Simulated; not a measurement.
# F6HVCs2, PBE: a self-consistent calculation at fixed positions

Program: an electronic-structure code (development build), plane waves with its own PAW datasets. The cell is a known structure type with other elements put in, then strained and with its atoms displaced. It was generated, and needn't be a real material.

## Input

Lengths are in Å, energies in eV and positions fractional. Keys for the starting density, mixing and convergence are left out.

```yaml
crystal:
  lattice:
    - [0.164121, 4.131353, 3.998417]
    - [4.260621, 0.040734, 4.121805]
    - [4.466956, 4.461076, -0.165601]
  atoms:
    - { symbol: F, position: [0.809028, 0.221343, 0.225751] }
    - { symbol: F, position: [0.228543, 0.783367, 0.214609] }
    - { symbol: F, position: [0.208371, 0.798642, 0.784926] }
    - { symbol: F, position: [0.774198, 0.221943, 0.810872] }
    - { symbol: F, position: [0.194584, 0.23284, 0.792431] }
    - { symbol: F, position: [0.79717, 0.782766, 0.202951] }
    - { symbol: H, position: [0.497297, 0.514694, 0.498119] }
    - { symbol: V, position: [0.980131, 0.019341, 0.006776] }
    - { symbol: Cs, position: [0.268377, 0.252507, 0.238623] }
    - { symbol: Cs, position: [0.733651, 0.746533, 0.765751] }
kpoints:
  mp_grid: { grid: [4, 4, 4], shift: [0.0, 0.0, 0.0] }
magnetization:
  spin_polarized: false
scf:
  occupations: { method: fermi_dirac }
  lower_state_search: "off"
hamiltonian:
  pseudopotentials: { kind: paw }
  xc: pbe
basis:
  ecutwfc: 420
```

## Result

- Free energy: -19125.1377 eV per cell, -1912.5138 eV per atom (its zero depends on the PAW datasets)
- Energy extrapolated to zero smearing: -19124.9764 eV per cell
- Valence electrons: 74
- k-points at the start of the run: 36
- Spin: not polarised

Electrons near each atom are the smooth valence density's integral over a sphere (radii in Å: F 0.96, H 0.66, V 1.40, Cs 1.40). The spheres may overlap, only waves up to 11 Å⁻¹ are summed, and the values aren't ionic charges.

| Atom | Electrons |
|---|---|
| F 1 | 6.72 |
| F 2 | 6.70 |
| F 3 | 6.71 |
| F 4 | 6.78 |
| F 5 | 6.75 |
| F 6 | 6.75 |
| H 7 | 0.47 |
| V 8 | 14.60 |
| Cs 9 | 6.75 |
| Cs 10 | 6.75 |

Long-wave Fourier components of the smooth valence density, as its integral over the cell times exp(-iG·r), in electrons:

| h k l | d, Å | Re | Im |
|---|---|---|---|
| 0 0 1 | 5.152 | 20.6 | -0.83 |
| 1 1 1 | 4.888 | 17.2 | -1.00 |
| 0 1 0 | 4.838 | 16.8 | -1.42 |
| 1 0 0 | 4.649 | 17.9 | 1.01 |
| 0 1 1 | 4.270 | 13.9 | -2.09 |
| 1 0 1 | 4.256 | 14.1 | 1.43 |
| 1 1 0 | 4.136 | 14.6 | -1.51 |
| 1 1 2 | 3.153 | 6.89 | 2.86 |
| 0 1 -1 | 3.072 | 6.51 | -0.92 |
| 1 0 -1 | 2.979 | 6.63 | 2.24 |
| 1 2 1 | 2.962 | 5.06 | -0.04 |
| 1 -1 0 | 2.893 | 5.12 | 2.56 |
| 2 1 1 | 2.870 | 5.06 | -0.68 |
| 1 0 2 | 2.678 | 2.80 | 1.59 |

This state isn't known to be the ground state.
